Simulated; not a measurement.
# Ca6S6, PBE: a self-consistent calculation at fixed positions

Program: an electronic-structure code (development build), plane waves with its own PAW datasets. The system is an isolated atom, molecule or cluster in a periodic box.

## Input

Lengths are in Å, energies in eV and positions fractional. Keys for the starting density, mixing and convergence are left out.

```yaml
crystal:
  lattice:
    - [17.14179, 0.0, 0.0]
    - [0.0, 17.14179, 0.0]
    - [0.0, 0.0, 17.14179]
  atoms:
    - { symbol: Ca, position: [0.5, 0.5, 0.5] }
    - { symbol: S, position: [0.336758269, 0.5, 0.5] }
    - { symbol: S, position: [0.663241731, 0.5, 0.5] }
    - { symbol: Ca, position: [0.336758269, 0.5, 0.663241731] }
    - { symbol: S, position: [0.5, 0.5, 0.663241731] }
    - { symbol: S, position: [0.5, 0.5, 0.336758269] }
    - { symbol: S, position: [0.5, 0.336758269, 0.5] }
    - { symbol: S, position: [0.5, 0.663241731, 0.5] }
    - { symbol: Ca, position: [0.336758269, 0.336758269, 0.5] }
    - { symbol: Ca, position: [0.663241731, 0.336758269, 0.5] }
    - { symbol: Ca, position: [0.663241731, 0.5, 0.336758269] }
    - { symbol: Ca, position: [0.336758269, 0.663241731, 0.5] }
kpoints:
  mp_grid: { grid: [1, 1, 1], shift: [0.0, 0.0, 0.0] }
magnetization:
  spin_polarized: false
scf:
  occupations: { method: fermi_dirac }
  lower_state_search: "off"
hamiltonian:
  pseudopotentials: { kind: paw }
  xc: pbe
basis:
  ecutwfc: 420
```

## Result

- Free energy: -16318.9328 eV per cell, -1359.9111 eV per atom (its zero depends on the PAW datasets)
- Energy extrapolated to zero smearing: -16318.7278 eV per cell
- Valence electrons: 96
- k-points at the start of the run: 1
- Spin: not polarised

Electrons near each atom are the smooth valence density's integral over a sphere (radii in Å: Ca 1.40, S 1.32). The spheres may overlap, only waves up to 11 Å⁻¹ are summed, and the values aren't ionic charges.

| Atom | Electrons |
|---|---|
| Ca 1 | 8.50 |
| S 2 | 5.28 |
| S 3 | 5.18 |
| Ca 4 | 8.37 |
| S 5 | 5.08 |
| S 6 | 5.10 |
| S 7 | 5.21 |
| S 8 | 5.07 |
| Ca 9 | 8.32 |
| Ca 10 | 8.34 |
| Ca 11 | 8.36 |
| Ca 12 | 8.35 |

Long-wave Fourier components of the smooth valence density, as its integral over the cell times exp(-iG·r), in electrons:

| h k l | d, Å | Re | Im |
|---|---|---|---|
| 0 0 1 | 17.142 | -78.7 | 0.17 |
| 0 1 0 | 17.142 | -74.3 | -7.97 |
| 1 0 0 | 17.142 | -65.5 | -8.03 |
| 0 1 1 | 12.121 | 57.8 | 7.66 |
| 0 1 -1 | 12.121 | 57.9 | 7.86 |
| 1 0 1 | 12.121 | 66.6 | 7.77 |
| 1 0 -1 | 12.121 | 40.0 | 7.75 |
| 1 1 0 | 12.121 | 57.5 | 8.23 |
| 1 -1 0 | 12.121 | 44.6 | 0.06 |
| 1 1 1 | 9.897 | -58.7 | -8.12 |
| 1 1 -1 | 9.897 | -33.0 | -7.85 |
| 1 -1 1 | 9.897 | -46.1 | 0.10 |
| 1 -1 -1 | 9.897 | -20.2 | -0.10 |
| 0 0 2 | 8.571 | 44.8 | -0.17 |

This state isn't known to be the ground state.
